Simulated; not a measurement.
# Ag2Cd4Ga2S8, PBE: a self-consistent calculation at fixed positions

Program: an electronic-structure code (development build), plane waves with its own PAW datasets. The cell matches entry 2205826 of the Crystallography Open Database, at 1.039 times its volume per atom.

## Input

Lengths are in Å, energies in eV and positions fractional. Keys for the starting density, mixing and convergence are left out.

```yaml
crystal:
  lattice:
    - [8.244702, 0.0, 0.0]
    - [0.0, 7.029091, 0.0]
    - [0.0, 0.0, 6.686722]
  atoms:
    - { symbol: Ag, position: [0.0, 0.33896, 0.50805] }
    - { symbol: Ag, position: [0.5, 0.66104, 0.00805] }
    - { symbol: Cd, position: [0.25226, 0.82638, 0.51089] }
    - { symbol: Cd, position: [0.24774, 0.17362, 0.01089] }
    - { symbol: Cd, position: [0.74774, 0.82638, 0.51089] }
    - { symbol: Cd, position: [0.75226, 0.17362, 0.01089] }
    - { symbol: Ga, position: [0.5, 0.32571, 0.50781] }
    - { symbol: Ga, position: [0.0, 0.67429, 0.00781] }
    - { symbol: S, position: [0.26431, 0.1725, 0.3949] }
    - { symbol: S, position: [0.23569, 0.8275, 0.8949] }
    - { symbol: S, position: [0.73569, 0.1725, 0.3949] }
    - { symbol: S, position: [0.76431, 0.8275, 0.8949] }
    - { symbol: S, position: [0.0, 0.6778, 0.3619] }
    - { symbol: S, position: [0.5, 0.3222, 0.8619] }
    - { symbol: S, position: [0.5, 0.6394, 0.3949] }
    - { symbol: S, position: [0.0, 0.3606, 0.8949] }
kpoints:
  mp_grid: { grid: [3, 3, 3], shift: [0.5, 0.0, 0.0] }
magnetization:
  spin_polarized: false
scf:
  occupations: { method: fermi_dirac }
  lower_state_search: "off"
hamiltonian:
  pseudopotentials: { kind: paw }
  xc: pbe
basis:
  ecutwfc: 420
```

## Result

- Free energy: -62990.8013 eV per cell, -3936.9251 eV per atom (its zero depends on the PAW datasets)
- Energy extrapolated to zero smearing: -62990.8011 eV per cell
- Valence electrons: 192
- k-points at the start of the run: 8
- Spin: not polarised

Electrons near each atom are the smooth valence density's integral over a sphere (radii in Å: Ag 1.40, Cd 1.40, Ga 1.40, S 1.32). The spheres may overlap, only waves up to 11 Å⁻¹ are summed, and the values aren't ionic charges.

| Atom | Electrons |
|---|---|
| Ag 1 | 18.01 |
| Ag 2 | 18.01 |
| Cd 3 | 18.72 |
| Cd 4 | 18.72 |
| Cd 5 | 18.72 |
| Cd 6 | 18.72 |
| Ga 7 | 12.11 |
| Ga 8 | 12.11 |
| S 9 | 5.35 |
| S 10 | 5.35 |
| S 11 | 5.35 |
| S 12 | 5.35 |
| S 13 | 5.37 |
| S 14 | 5.37 |
| S 15 | 5.36 |
| S 16 | 5.36 |

Long-wave Fourier components of the smooth valence density, as its integral over the cell times exp(-iG·r), in electrons:

| h k l | d, Å | Re | Im |
|---|---|---|---|
| 0 1 0 | 7.029 | 2.89 | 0.00 |
| 1 1 0 | 5.349 | 0.00 | -6.20 |
| 1 -1 0 | 5.349 | 0.00 | 6.20 |
| 1 0 1 | 5.193 | -6.88 | 0.13 |
| 1 0 -1 | 5.193 | -6.88 | -0.13 |
| 0 1 1 | 4.845 | -1.09 | -11.1 |
| 0 1 -1 | 4.845 | 1.09 | -11.1 |
| 1 1 1 | 4.177 | 5.75 | -0.36 |
| 1 1 -1 | 4.177 | 5.75 | 0.36 |
| 1 -1 1 | 4.177 | 5.75 | -0.36 |
| 1 -1 -1 | 4.177 | 5.75 | 0.36 |
| 2 0 0 | 4.122 | -12.3 | 0.00 |
| 2 1 0 | 3.556 | -64.8 | 0.00 |
| 2 -1 0 | 3.556 | -64.8 | 0.00 |

This state isn't known to be the ground state.
